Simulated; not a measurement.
# Zn2Br4, a composed functional: a self-consistent calculation at fixed positions

Program: an electronic-structure code (development build), plane waves with its own PAW datasets. The cell is strained, with displaced atoms. It was generated, and needn't be a real material.

## Input

Lengths are in Å, energies in eV and positions fractional. Keys for the starting density, mixing and convergence are left out.

```yaml
crystal:
  lattice:
    - [6.021105, 3.419002, -0.095205]
    - [-2.021616, 3.444257, 0.000566]
    - [1.930769, 1.096679, 6.239512]
  atoms:
    - { symbol: Zn, position: [0.995651, 0.024216, 0.000428] }
    - { symbol: Zn, position: [0.504559, 0.515279, 0.001056] }
    - { symbol: Br, position: [0.242131, 0.515851, 0.747806] }
    - { symbol: Br, position: [0.76152, 0.99714, 0.744471] }
    - { symbol: Br, position: [0.242807, 0.017643, 0.240233] }
    - { symbol: Br, position: [0.747023, 0.485057, 0.252247] }
kpoints:
  mp_grid: { grid: [3, 5, 3], shift: [0.0, 0.0, 0.5] }
magnetization:
  spin_polarized: false
scf:
  occupations: { method: fermi_dirac, width: 0.0334 }
  lower_state_search: "off"
hamiltonian:
  pseudopotentials: { kind: paw }
  xc: { exchange: r2scan, correlation: pbe }
basis:
  ecutwfc: 500
```

## Result

- Free energy: -17825.1745 eV per cell, -2970.8624 eV per atom (its zero depends on the PAW datasets)
- Energy extrapolated to zero smearing: -17825.1745 eV per cell
- Valence electrons: 52
- k-points at the start of the run: 23
- Spin: not polarised

Electrons near each atom are the smooth valence density's integral over a sphere (radii in Å: Zn 1.40, Br 1.40). The spheres may overlap, only waves up to 11 Å⁻¹ are summed, and the values aren't ionic charges.

| Atom | Electrons |
|---|---|
| Zn 1 | 10.73 |
| Zn 2 | 10.65 |
| Br 3 | 6.05 |
| Br 4 | 6.05 |
| Br 5 | 6.06 |
| Br 6 | 6.06 |

Long-wave Fourier components of the smooth valence density, as its integral over the cell times exp(-iG·r), in electrons:

| h k l | d, Å | Re | Im |
|---|---|---|---|
| 1 0 0 | 6.555 | 0.88 | 0.58 |
| 0 0 1 | 6.269 | 21.4 | -0.06 |
| 1 0 1 | 5.502 | 0.07 | 0.63 |
| 0 1 0 | 3.993 | -0.06 | -0.91 |
| 1 0 -1 | 3.941 | -0.01 | -0.32 |
| 1 -1 0 | 3.431 | 17.6 | 2.18 |
| 1 1 0 | 3.390 | 18.0 | -2.17 |
| 2 0 1 | 3.387 | 17.0 | -0.11 |
| 0 1 -1 | 3.368 | 1.26 | -0.59 |
| 0 1 1 | 3.368 | -0.99 | -0.46 |
| 2 0 0 | 3.277 | 4.10 | -0.31 |
| 1 0 2 | 3.267 | -0.83 | 0.49 |
| 1 -1 1 | 3.249 | 4.19 | 1.30 |
| 1 1 1 | 3.215 | 4.23 | -2.38 |

This state isn't known to be the ground state.
